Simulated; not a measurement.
# CH2F, PBE: a self-consistent calculation at fixed positions

Program: an electronic-structure code (development build), plane waves with its own PAW datasets. The system is an isolated atom, molecule or cluster in a periodic box.

## Input

Lengths are in Å, energies in eV and positions fractional. Keys for the starting density, mixing and convergence are left out.

```yaml
crystal:
  lattice:
    - [11.451173, 0.0, 0.0]
    - [0.0, 11.566879, 0.0]
    - [0.0, 0.0, 10.836972]
  atoms:
    - { symbol: C, position: [0.50333107, 0.475806798, 0.484293778], spin: 1.0 }
    - { symbol: H, position: [0.569881125, 0.42249748, 0.530144623] }
    - { symbol: H, position: [0.430118875, 0.486257698, 0.546113847] }
    - { symbol: F, position: [0.545837388, 0.57750252, 0.453886153] }
kpoints:
  mp_grid: { grid: [1, 1, 1], shift: [0.0, 0.0, 0.0] }
magnetization:
  spin_polarized: true
scf:
  occupations: { method: fermi_dirac }
hamiltonian:
  pseudopotentials: { kind: paw }
  xc: pbe
basis:
  ecutwfc: 420
```

## Result

- Free energy: -1088.6158 eV per cell, -272.1539 eV per atom (its zero depends on the PAW datasets)
- Energy extrapolated to zero smearing: -1088.6158 eV per cell
- Valence electrons: 13
- k-points at the start of the run: 1
- Spin: collinear
- Total spin moment of the cell: about 1.0 μB

Electrons near each atom are the smooth valence density's integral over a sphere (radii in Å: C 1.06, H 0.66, F 0.96). The spheres may overlap, only waves up to 11 Å⁻¹ are summed, and the values aren't ionic charges. The spin moments are the program's own, from other spheres that don't overlap.

| Atom | Electrons | Spin moment, μB |
|---|---|---|
| C 1 | 4.69 | 0.17 |
| H 2 | 0.87 | 0.01 |
| H 3 | 0.89 | 0.01 |
| F 4 | 6.86 | 0.10 |

Long-wave Fourier components of the smooth valence density, as its integral over the cell times exp(-iG·r), in electrons:

| h k l | d, Å | Re | Im |
|---|---|---|---|
| 0 1 0 | 11.567 | -11.7 | 2.15 |
| 1 0 0 | 11.451 | -12.2 | 2.05 |
| 0 0 1 | 10.837 | -12.2 | -1.97 |
| 1 1 0 | 8.138 | 10.2 | -3.77 |
| 1 -1 0 | 8.138 | 11.7 | 0.30 |
| 0 1 1 | 7.908 | 11.9 | -0.30 |
| 0 1 -1 | 7.908 | 10.0 | -3.71 |
| 1 0 1 | 7.871 | 12.0 | -0.05 |
| 1 0 -1 | 7.871 | 10.9 | -3.80 |
| 1 1 1 | 6.507 | -11.0 | 2.18 |
| 1 1 -1 | 6.507 | -8.18 | 4.88 |
| 1 -1 1 | 6.507 | -10.7 | -2.16 |
| 1 -1 -1 | 6.507 | -11.4 | 1.64 |
| 0 2 0 | 5.783 | 8.20 | -3.52 |

This state isn't known to be the ground state.
